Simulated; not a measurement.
# C2H8N4O2, a composed functional: a self-consistent calculation at fixed positions

Program: an electronic-structure code (development build), plane waves with its own PAW datasets. The cell is strained, with displaced atoms. It was generated, and needn't be a real material.

## Input

Lengths are in Å, energies in eV and positions fractional. Keys for the starting density, mixing and convergence are left out.

```yaml
crystal:
  lattice:
    - [5.597137, 0.082094, 0.099898]
    - [0.082094, 5.266043, 0.003293]
    - [0.084083, 0.002772, 4.540005]
  atoms:
    - { symbol: C, position: [0.002158, 0.503622, 0.328148] }
    - { symbol: C, position: [0.502753, 0.994955, 0.677098] }
    - { symbol: H, position: [0.255802, 0.759496, 0.284223] }
    - { symbol: H, position: [0.752013, 0.745899, 0.722738] }
    - { symbol: H, position: [0.74487, 0.237722, 0.286227] }
    - { symbol: H, position: [0.242687, 0.257537, 0.721138] }
    - { symbol: H, position: [0.143741, 0.644469, 0.96429] }
    - { symbol: H, position: [0.647866, 0.856569, 0.03496] }
    - { symbol: H, position: [0.852001, 0.355852, 0.964008] }
    - { symbol: H, position: [0.355331, 0.144854, 0.043743] }
    - { symbol: "N", position: [0.143509, 0.644491, 0.177799] }
    - { symbol: "N", position: [0.646713, 0.855884, 0.818968] }
    - { symbol: "N", position: [0.851387, 0.358099, 0.171672] }
    - { symbol: "N", position: [0.349652, 0.145612, 0.826974] }
    - { symbol: O, position: [0.996879, 0.499821, 0.591012] }
    - { symbol: O, position: [0.503138, 0.992632, 0.408875] }
kpoints:
  mp_grid: { grid: [3, 4, 4], shift: [0.5, 0.5, 0.0] }
magnetization:
  spin_polarized: false
scf:
  occupations: { method: gaussian, width: 0.1858 }
  lower_state_search: "off"
hamiltonian:
  pseudopotentials: { kind: paw }
  xc: { exchange: r2scan, correlation: pbesol }
basis:
  ecutwfc: 500
```

## Result

- Free energy: -3320.1802 eV per cell, -207.5113 eV per atom (its zero depends on the PAW datasets)
- Energy extrapolated to zero smearing: -3320.1802 eV per cell
- Valence electrons: 48
- k-points at the start of the run: 24
- Spin: not polarised

Electrons near each atom are the smooth valence density's integral over a sphere (radii in Å: C 1.06, H 0.66, N 1.02, O 0.95). The spheres may overlap, only waves up to 11 Å⁻¹ are summed, and the values aren't ionic charges.

| Atom | Electrons |
|---|---|
| C 1 | 6.02 |
| C 2 | 6.10 |
| H 3 | 0.94 |
| H 4 | 1.18 |
| H 5 | 0.96 |
| H 6 | 1.05 |
| H 7 | 1.05 |
| H 8 | 1.02 |
| H 9 | 1.11 |
| H 10 | 1.01 |
| N 11 | 5.83 |
| N 12 | 5.96 |
| N 13 | 5.71 |
| N 14 | 5.80 |
| O 15 | 6.15 |
| O 16 | 6.11 |

Long-wave Fourier components of the smooth valence density, as its integral over the cell times exp(-iG·r), in electrons:

| h k l | d, Å | Re | Im |
|---|---|---|---|
| 1 0 0 | 5.592 | 0.10 | 0.31 |
| 0 1 0 | 5.264 | -0.03 | 0.40 |
| 0 0 1 | 4.538 | -1.58 | 0.06 |
| 1 1 0 | 3.892 | -22.5 | -0.24 |
| 1 -1 0 | 3.777 | -21.9 | 0.20 |
| 1 0 1 | 3.588 | -0.04 | -7.10 |
| 1 0 -1 | 3.463 | 0.14 | 6.57 |
| 0 1 1 | 3.438 | 0.08 | 6.42 |
| 0 1 -1 | 3.436 | -0.14 | -7.37 |
| 1 1 1 | 2.993 | 6.59 | -9.68 |
| 1 -1 1 | 2.938 | 6.16 | 9.16 |
| 1 1 -1 | 2.918 | 6.09 | 9.53 |
| 1 -1 -1 | 2.869 | 6.45 | -9.84 |
| 2 0 0 | 2.796 | 6.22 | -0.28 |

This state isn't known to be the ground state.
